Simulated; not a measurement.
# AgCo3B2O2LiCr, r2SCAN +U: a self-consistent calculation at fixed positions

Program: an electronic-structure code (development build), plane waves with its own PAW datasets. The cell is a stack of two films. It was generated, and needn't be a real material.

## Input

Lengths are in Å, energies in eV and positions fractional. Keys for the starting density, mixing and convergence are left out.

```yaml
crystal:
  lattice:
    - [4.981755, 0.020214, 0.021779]
    - [-1.649185, -4.586418, 0.053955]
    - [0.02205, -0.067168, 4.898003]
  atoms:
    - { symbol: Ag, position: [0.315225, 0.70187, 0.366821] }
    - { symbol: Co, position: [0.299395, 0.198954, 0.125706], spin: 3.0 }
    - { symbol: Co, position: [0.76876, 0.177579, 0.116085], spin: 3.0 }
    - { symbol: Co, position: [0.783298, 0.681006, 0.116705], spin: 3.0 }
    - { symbol: B, position: [0.976708, 0.03311, 0.382958] }
    - { symbol: B, position: [0.627363, 0.345545, 0.382961] }
    - { symbol: O, position: [0.118689, 0.497965, 0.758759] }
    - { symbol: O, position: [0.68325, 0.760495, 0.64371] }
    - { symbol: Li, position: [0.343495, 0.880536, 0.854424] }
    - { symbol: Cr, position: [0.907117, 0.158771, 0.694559], spin: 3.0 }
kpoints:
  mp_grid: { grid: [4, 4, 4], shift: [0.5, 0.5, 0.5] }
magnetization:
  spin_polarized: true
scf:
  occupations: { method: fermi_dirac }
hamiltonian:
  pseudopotentials: { kind: paw }
  xc: r2scan
  hubbard:
    projectors: atomic
    sites:
      - { species: Co, l: d, u_eff: 6.25 }
      - { species: Cr, l: d, u_eff: 6.08 }
basis:
  ecutwfc: 500
```

## Result

- Free energy: -28017.3402 eV per cell, -2801.7340 eV per atom (its zero depends on the PAW datasets)
- Energy extrapolated to zero smearing: -28017.2847 eV per cell
- Valence electrons: 105
- k-points at the start of the run: 32
- Spin: collinear
- Total spin moment of the cell: about 7.9 μB

Electrons near each atom are the smooth valence density's integral over a sphere (radii in Å: Ag 1.40, Co 1.39, B 1.15, O 0.95, Li 1.40, Cr 1.40). The spheres may overlap, only waves up to 11 Å⁻¹ are summed, and the values aren't ionic charges. The spin moments are the program's own, from other spheres that don't overlap.

| Atom | Electrons | Spin moment, μB |
|---|---|---|
| Ag 1 | 18.20 | 0.00 |
| Co 2 | 16.87 | 1.72 |
| Co 3 | 17.42 | 1.60 |
| Co 4 | 16.67 | 1.76 |
| B 5 | 3.33 | -0.07 |
| B 6 | 2.90 | -0.19 |
| O 7 | 5.77 | -0.21 |
| O 8 | 5.63 | 0.03 |
| Li 9 | 3.52 | 0.00 |
| Cr 10 | 15.09 | 1.89 |

Long-wave Fourier components of the smooth valence density, as its integral over the cell times exp(-iG·r), in electrons:

| h k l | d, Å | Re | Im |
|---|---|---|---|
| 0 0 1 | 4.896 | 13.1 | -23.0 |
| 1 0 0 | 4.681 | 4.77 | 8.17 |
| 0 1 0 | 4.578 | 4.13 | -3.93 |
| 1 -1 0 | 4.036 | -0.50 | 15.8 |
| 1 0 1 | 3.413 | -2.62 | 25.0 |
| 0 1 1 | 3.390 | 6.84 | -14.3 |
| 1 0 -1 | 3.354 | 5.33 | -0.54 |
| 0 1 -1 | 3.300 | 1.05 | -16.4 |
| 1 -1 -1 | 3.128 | 22.7 | -13.5 |
| 1 -1 1 | 3.101 | -4.87 | -17.7 |
| 1 1 0 | 2.825 | 3.44 | -4.08 |
| 1 1 1 | 2.476 | -14.1 | 3.35 |
| 2 -1 0 | 2.452 | -3.77 | 12.2 |
| 0 0 2 | 2.448 | -10.2 | -28.2 |

This state isn't known to be the ground state.
